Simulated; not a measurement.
# Si3C2Nd2, r2SCAN: a self-consistent calculation at fixed positions

Program: an electronic-structure code (development build), plane waves with its own PAW datasets. The cell is a known structure type with other elements put in, at an estimated volume. It was generated, and needn't be a real material.

## Input

Lengths are in Å, energies in eV and positions fractional. Keys for the starting density, mixing and convergence are left out.

```yaml
crystal:
  lattice:
    - [3.817447, 0.0, 0.0]
    - [1.908723, -7.716175, 0.0]
    - [0.0, 0.0, -4.070822]
  atoms:
    - { symbol: Si, position: [0.0, 0.0, 0.0] }
    - { symbol: C, position: [0.1048, 0.7904, 0.0] }
    - { symbol: C, position: [0.8952, 0.2096, 0.0] }
    - { symbol: Si, position: [0.2175, 0.565, 0.0] }
    - { symbol: Si, position: [0.7825, 0.435, 0.0] }
    - { symbol: Nd, position: [0.36452, 0.27096, 0.5] }
    - { symbol: Nd, position: [0.63548, 0.72904, 0.5] }
kpoints:
  mp_grid: { grid: [5, 3, 5], shift: [0.0, 0.5, 0.0] }
magnetization:
  spin_polarized: false
scf:
  occupations: { method: gaussian, width: 0.0115 }
hamiltonian:
  pseudopotentials: { kind: paw }
  xc: r2scan
basis:
  ecutwfc: 500
```

## Result

- Free energy: -17105.6802 eV per cell, -2443.6686 eV per atom (its zero depends on the PAW datasets)
- Energy extrapolated to zero smearing: -17105.6792 eV per cell
- Valence electrons: 48
- k-points at the start of the run: 38 (the crystal's symmetry wasn't imposed)
- Spin: not polarised

Electrons near each atom are the smooth valence density's integral over a sphere (radii in Å: Si 1.40, C 1.06, Nd 1.40). The spheres may overlap, only waves up to 11 Å⁻¹ are summed, and the values aren't ionic charges.

| Atom | Electrons |
|---|---|
| Si 1 | 4.67 |
| C 2 | 4.19 |
| C 3 | 4.19 |
| Si 4 | 4.44 |
| Si 5 | 4.44 |
| Nd 6 | 11.56 |
| Nd 7 | 11.56 |

Long-wave Fourier components of the smooth valence density, as its integral over the cell times exp(-iG·r), in electrons:

| h k l | d, Å | Re | Im |
|---|---|---|---|
| 0 1 0 | 7.716 | -4.20 | 0.00 |
| 0 0 1 | 4.071 | -5.66 | 0.00 |
| 0 2 0 | 3.858 | -17.2 | 0.00 |
| 1 0 0 | 3.706 | -3.79 | 0.02 |
| 1 1 0 | 3.706 | -3.79 | 0.02 |
| 0 1 1 | 3.600 | 2.15 | 0.00 |
| 0 1 -1 | 3.600 | 2.15 | 0.00 |
| 1 -1 0 | 3.066 | 9.04 | 0.02 |
| 1 2 0 | 3.066 | 9.04 | 0.02 |
| 0 2 1 | 2.800 | 9.48 | 0.00 |
| 0 2 -1 | 2.800 | 9.48 | 0.00 |
| 1 0 1 | 2.740 | 12.2 | -0.02 |
| 1 0 -1 | 2.740 | 12.2 | -0.02 |
| 1 1 1 | 2.740 | 12.2 | -0.02 |

This state isn't known to be the ground state.
